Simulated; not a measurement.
# Ir2Mn6N2, PBE: a self-consistent calculation at fixed positions

Program: an electronic-structure code (development build), plane waves with its own PAW datasets. The cell is disordered. It was generated, and needn't be a real material.

## Input

Lengths are in Å, energies in eV and positions fractional. Keys for the starting density, mixing and convergence are left out.

```yaml
crystal:
  lattice:
    - [4.870536, 0.975112, 0.275388]
    - [-0.953906, 5.477366, 0.918879]
    - [0.330134, 0.288763, 4.866482]
  atoms:
    - { symbol: Ir, position: [0.616008, 0.378611, 0.885958] }
    - { symbol: Ir, position: [0.393008, 0.764131, 0.05317] }
    - { symbol: Mn, position: [0.476147, 0.93123, 0.47706] }
    - { symbol: Mn, position: [0.849016, 0.885224, 0.788036] }
    - { symbol: Mn, position: [0.08827, 0.160669, 0.007315] }
    - { symbol: Mn, position: [0.197647, 0.56677, 0.702] }
    - { symbol: Mn, position: [0.928491, 0.766564, 0.32329] }
    - { symbol: Mn, position: [0.831162, 0.282248, 0.429299] }
    - { symbol: "N", position: [0.90384, 0.54159, 0.050363] }
    - { symbol: "N", position: [0.412105, 0.270639, 0.580199] }
kpoints:
  mp_grid: { grid: [4, 3, 4], shift: [0.0, 0.0, 0.5] }
magnetization:
  spin_polarized: false
scf:
  occupations: { method: fermi_dirac }
  lower_state_search: "off"
hamiltonian:
  pseudopotentials: { kind: paw }
  xc: pbe
basis:
  ecutwfc: 420
```

## Result

- Free energy: -48025.0930 eV per cell, -4802.5093 eV per atom (its zero depends on the PAW datasets)
- Energy extrapolated to zero smearing: -48024.8033 eV per cell
- Valence electrons: 134
- k-points at the start of the run: 24
- Spin: not polarised

Electrons near each atom are the smooth valence density's integral over a sphere (radii in Å: Ir 1.40, Mn 1.40, N 1.02). The spheres may overlap, only waves up to 11 Å⁻¹ are summed, and the values aren't ionic charges.

| Atom | Electrons |
|---|---|
| Ir 1 | 16.09 |
| Ir 2 | 15.98 |
| Mn 3 | 14.60 |
| Mn 4 | 14.79 |
| Mn 5 | 14.56 |
| Mn 6 | 14.98 |
| Mn 7 | 14.81 |
| Mn 8 | 14.65 |
| N 9 | 4.86 |
| N 10 | 4.70 |

Long-wave Fourier components of the smooth valence density, as its integral over the cell times exp(-iG·r), in electrons:

| h k l | d, Å | Re | Im |
|---|---|---|---|
| 0 1 0 | 5.511 | 1.85 | 9.88 |
| 1 0 0 | 4.931 | 6.62 | 7.15 |
| 0 0 1 | 4.739 | 5.39 | 10.4 |
| 0 1 1 | 4.026 | -0.84 | -8.76 |
| 1 1 0 | 3.686 | 8.34 | 1.33 |
| 1 -1 0 | 3.663 | -9.42 | 4.15 |
| 1 0 1 | 3.660 | 6.11 | -13.2 |
| 1 1 1 | 3.309 | -6.65 | -9.57 |
| 0 1 -1 | 3.276 | -9.70 | 7.74 |
| 1 0 -1 | 3.216 | -1.04 | -1.86 |
| 1 -1 -1 | 2.958 | 26.4 | -7.39 |
| 1 -1 1 | 2.842 | 13.7 | 7.79 |
| 0 2 0 | 2.756 | -17.4 | 16.9 |
| 0 2 1 | 2.629 | -6.80 | 9.69 |

This state isn't known to be the ground state.
